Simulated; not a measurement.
# Y3Pd4Ge4, PBE: a self-consistent calculation at fixed positions

Program: an electronic-structure code (development build), plane waves with its own PAW datasets. The cell is a crystal's, with a point defect. It was generated, and needn't be a real material.

## Input

Lengths are in Å, energies in eV and positions fractional. Keys for the starting density, mixing and convergence are left out.

```yaml
crystal:
  lattice:
    - [7.134715, 0.001927, 0.006575]
    - [0.002037, 7.551194, 0.002737]
    - [0.004105, 0.001617, 4.453516]
  atoms:
    - { symbol: "Y", position: [0.497642, 0.205426, 0.749434] }
    - { symbol: "Y", position: [0.0041, 0.695908, 0.26167] }
    - { symbol: "Y", position: [0.993416, 0.304537, 0.765174] }
    - { symbol: Pd, position: [0.707104, 0.581907, 0.735717] }
    - { symbol: Pd, position: [0.306218, 0.420816, 0.260186] }
    - { symbol: Pd, position: [0.804951, 0.090409, 0.246701] }
    - { symbol: Pd, position: [0.197537, 0.926354, 0.756688] }
    - { symbol: Ge, position: [0.805771, 0.922407, 0.757715] }
    - { symbol: Ge, position: [0.186092, 0.088852, 0.275125] }
    - { symbol: Ge, position: [0.68711, 0.410389, 0.251333] }
    - { symbol: Ge, position: [0.311504, 0.576011, 0.767066] }
kpoints:
  mp_grid: { grid: [3, 3, 4], shift: [0.0, 0.5, 0.0] }
magnetization:
  spin_polarized: false
scf:
  occupations: { method: fermi_dirac }
  lower_state_search: "off"
hamiltonian:
  pseudopotentials: { kind: paw }
  xc: pbe
basis:
  ecutwfc: 420
```

## Result

- Free energy: -56625.3557 eV per cell, -5147.7596 eV per atom (its zero depends on the PAW datasets)
- Energy extrapolated to zero smearing: -56625.2412 eV per cell
- Valence electrons: 161
- k-points at the start of the run: 19
- Spin: not polarised

Electrons near each atom are the smooth valence density's integral over a sphere (radii in Å: Y 1.40, Pd 1.40, Ge 1.40). The spheres may overlap, only waves up to 11 Å⁻¹ are summed, and the values aren't ionic charges.

| Atom | Electrons |
|---|---|
| Y 1 | 8.87 |
| Y 2 | 8.82 |
| Y 3 | 8.89 |
| Pd 4 | 17.31 |
| Pd 5 | 17.40 |
| Pd 6 | 17.39 |
| Pd 7 | 17.31 |
| Ge 8 | 12.96 |
| Ge 9 | 13.01 |
| Ge 10 | 13.07 |
| Ge 11 | 12.95 |

Long-wave Fourier components of the smooth valence density, as its integral over the cell times exp(-iG·r), in electrons:

| h k l | d, Å | Re | Im |
|---|---|---|---|
| 0 1 0 | 7.551 | -3.95 | -12.1 |
| 1 0 0 | 7.135 | 9.76 | 0.56 |
| 1 1 0 | 5.187 | 25.5 | 7.52 |
| 1 -1 0 | 5.185 | 24.7 | -7.60 |
| 0 0 1 | 4.454 | -1.32 | 7.39 |
| 0 1 1 | 3.837 | -28.8 | 3.34 |
| 0 1 -1 | 3.835 | 30.0 | -2.12 |
| 1 0 1 | 3.781 | -0.32 | -5.60 |
| 0 2 0 | 3.776 | 34.2 | -4.88 |
| 1 0 -1 | 3.775 | 0.69 | 6.23 |
| 2 0 0 | 3.567 | -53.6 | 1.57 |
| 1 1 1 | 3.382 | 16.1 | -2.35 |
| 1 -1 1 | 3.380 | 1.42 | 2.44 |
| 1 -1 -1 | 3.377 | -6.70 | 4.37 |

This state isn't known to be the ground state.
